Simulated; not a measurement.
# P2ZrH2O6, a composed functional: a self-consistent calculation at fixed positions

Program: an electronic-structure code (development build), plane waves with its own PAW datasets. The cell is disordered. It was generated, and needn't be a real material.

## Input

Lengths are in Å, energies in eV and positions fractional. Keys for the starting density, mixing and convergence are left out.

```yaml
crystal:
  lattice:
    - [5.341203, 0.008457, -0.52658]
    - [-0.48902, 4.763733, 0.358624]
    - [0.51056, -0.068842, 5.766542]
  atoms:
    - { symbol: P, position: [0.486665, 0.698686, 0.334423] }
    - { symbol: P, position: [0.515422, 0.192294, 0.984274] }
    - { symbol: Zr, position: [0.983015, 0.83043, 0.649493] }
    - { symbol: H, position: [0.684739, 0.109387, 0.334167] }
    - { symbol: H, position: [0.597491, 0.769239, 0.984846] }
    - { symbol: O, position: [0.361189, 0.179205, 0.372531] }
    - { symbol: O, position: [0.660401, 0.309525, 0.588944] }
    - { symbol: O, position: [0.086393, 0.295841, 0.954244] }
    - { symbol: O, position: [0.456043, 0.597048, 0.740511] }
    - { symbol: O, position: [0.002955, 0.300192, 0.305628] }
    - { symbol: O, position: [0.867079, 0.952221, 0.123083] }
kpoints:
  mp_grid: { grid: [4, 4, 3], shift: [0.0, 0.0, 0.5] }
magnetization:
  spin_polarized: false
scf:
  occupations: { method: methfessel_paxton, width: 0.0344 }
  lower_state_search: "off"
hamiltonian:
  pseudopotentials: { kind: paw }
  xc:
    exchange: { pbe: { weight: 1.0, kappa: 0.484, mu: 0.1125 } }
    correlation: pbe
basis:
  ecutwfc: 420
```

## Result

- Free energy: -8933.5193 eV per cell, -812.1381 eV per atom (its zero depends on the PAW datasets)
- Energy extrapolated to zero smearing: -8933.5190 eV per cell
- Valence electrons: 60
- k-points at the start of the run: 26
- Spin: not polarised

Electrons near each atom are the smooth valence density's integral over a sphere (radii in Å: P 1.39, Zr 1.40, H 0.66, O 0.95). The spheres may overlap, only waves up to 11 Å⁻¹ are summed, and the values aren't ionic charges.

| Atom | Electrons |
|---|---|
| P 1 | 3.80 |
| P 2 | 3.74 |
| Zr 3 | 9.32 |
| H 4 | 0.42 |
| H 5 | 0.45 |
| O 6 | 5.26 |
| O 7 | 5.27 |
| O 8 | 5.23 |
| O 9 | 5.30 |
| O 10 | 5.20 |
| O 11 | 5.27 |

Long-wave Fourier components of the smooth valence density, as its integral over the cell times exp(-iG·r), in electrons:

| h k l | d, Å | Re | Im |
|---|---|---|---|
| 0 0 1 | 5.781 | -4.77 | 1.10 |
| 1 0 0 | 5.336 | 3.22 | 2.25 |
| 0 1 0 | 4.768 | 2.67 | -7.52 |
| 1 0 -1 | 3.929 | 4.33 | 1.03 |
| 1 0 1 | 3.913 | 2.89 | -2.54 |
| 0 1 1 | 3.778 | -6.90 | -6.82 |
| 1 -1 0 | 3.760 | 9.47 | 2.72 |
| 0 1 -1 | 3.586 | 10.2 | 4.58 |
| 1 1 0 | 3.381 | 3.89 | 3.25 |
| 1 -1 -1 | 3.219 | -3.17 | 9.07 |
| 1 -1 1 | 3.090 | 7.88 | 12.4 |
| 1 1 1 | 2.963 | -8.04 | 8.01 |
| 0 0 2 | 2.891 | -2.70 | -2.57 |
| 1 1 -1 | 2.875 | -1.07 | -10.8 |

This state isn't known to be the ground state.
